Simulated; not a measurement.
# MgAlF5Pd2Ga4Tm2, a composed functional: a self-consistent calculation at fixed positions

Program: an electronic-structure code (development build), plane waves with its own PAW datasets. The cell is a stack of two films. It was generated, and needn't be a real material.

## Input

Lengths are in Å, energies in eV and positions fractional. Keys for the starting density, mixing and convergence are left out.

```yaml
crystal:
  lattice:
    - [3.97547, -0.055503, -0.006744]
    - [1.91927, 4.857379, 0.016339]
    - [-0.020675, 0.048991, 12.511046]
  atoms:
    - { symbol: Mg, position: [0.861745, 0.893115, 0.032233] }
    - { symbol: Al, position: [0.569574, 0.459411, 0.190642] }
    - { symbol: F, position: [0.472721, 0.719672, 0.301159] }
    - { symbol: F, position: [0.716855, 0.160807, 0.122124] }
    - { symbol: F, position: [0.027085, 0.478946, 0.187258] }
    - { symbol: F, position: [0.439744, 0.72912, 0.096543] }
    - { symbol: F, position: [0.629785, 0.233637, 0.292112] }
    - { symbol: Pd, position: [0.949828, 0.875053, 0.446436] }
    - { symbol: Pd, position: [0.3292, 0.143746, 0.743262] }
    - { symbol: Ga, position: [0.485968, 0.729179, 0.553792] }
    - { symbol: Ga, position: [0.773345, 0.232001, 0.872198] }
    - { symbol: Ga, position: [0.755714, 0.185037, 0.633313] }
    - { symbol: Ga, position: [0.448811, 0.77113, 0.936158] }
    - { symbol: Tm, position: [0.171039, 0.357721, 0.443165] }
    - { symbol: Tm, position: [0.944479, 0.70841, 0.732787] }
kpoints:
  mp_grid: { grid: [5, 4, 2], shift: [0.0, 0.5, 0.0] }
magnetization:
  spin_polarized: false
scf:
  occupations: { method: fermi_dirac }
  lower_state_search: "off"
hamiltonian:
  pseudopotentials: { kind: paw }
  xc: { exchange: b88, correlation: pbe }
basis:
  ecutwfc: 420
```

## Result

- Free energy: -61563.7291 eV per cell, -4104.2486 eV per atom (its zero depends on the PAW datasets)
- Energy extrapolated to zero smearing: -61563.3312 eV per cell
- Valence electrons: 182
- k-points at the start of the run: 20
- Spin: not polarised

Electrons near each atom are the smooth valence density's integral over a sphere (radii in Å: Mg 1.40, Al 1.40, F 0.96, Pd 1.40, Ga 1.40, Tm 1.40). The spheres may overlap, only waves up to 11 Å⁻¹ are summed, and the values aren't ionic charges.

| Atom | Electrons |
|---|---|
| Mg 1 | 9.90 |
| Al 2 | 4.87 |
| F 3 | 6.71 |
| F 4 | 6.88 |
| F 5 | 6.76 |
| F 6 | 6.82 |
| F 7 | 6.80 |
| Pd 8 | 17.40 |
| Pd 9 | 17.62 |
| Ga 10 | 12.17 |
| Ga 11 | 12.02 |
| Ga 12 | 12.36 |
| Ga 13 | 12.19 |
| Tm 14 | 20.92 |
| Tm 15 | 21.04 |

Long-wave Fourier components of the smooth valence density, as its integral over the cell times exp(-iG·r), in electrons:

| h k l | d, Å | Re | Im |
|---|---|---|---|
| 0 0 1 | 12.511 | -20.8 | 21.0 |
| 0 0 2 | 6.255 | 1.23 | 3.98 |
| 0 1 0 | 4.884 | 9.58 | 8.09 |
| 0 1 1 | 4.561 | 6.18 | 20.2 |
| 0 1 -1 | 4.537 | 8.84 | -6.62 |
| 0 0 3 | 4.170 | -6.15 | -31.7 |
| 0 1 2 | 3.864 | 12.0 | 12.3 |
| 0 1 -2 | 3.835 | -1.39 | 17.2 |
| 1 0 0 | 3.718 | 6.74 | 11.2 |
| 1 1 0 | 3.646 | -2.66 | 16.4 |
| 1 0 -1 | 3.570 | -10.5 | 10.4 |
| 1 0 1 | 3.558 | -19.8 | 20.4 |
| 1 1 1 | 3.500 | 12.2 | -19.8 |
| 1 1 -1 | 3.500 | 15.9 | -2.02 |

This state isn't known to be the ground state.
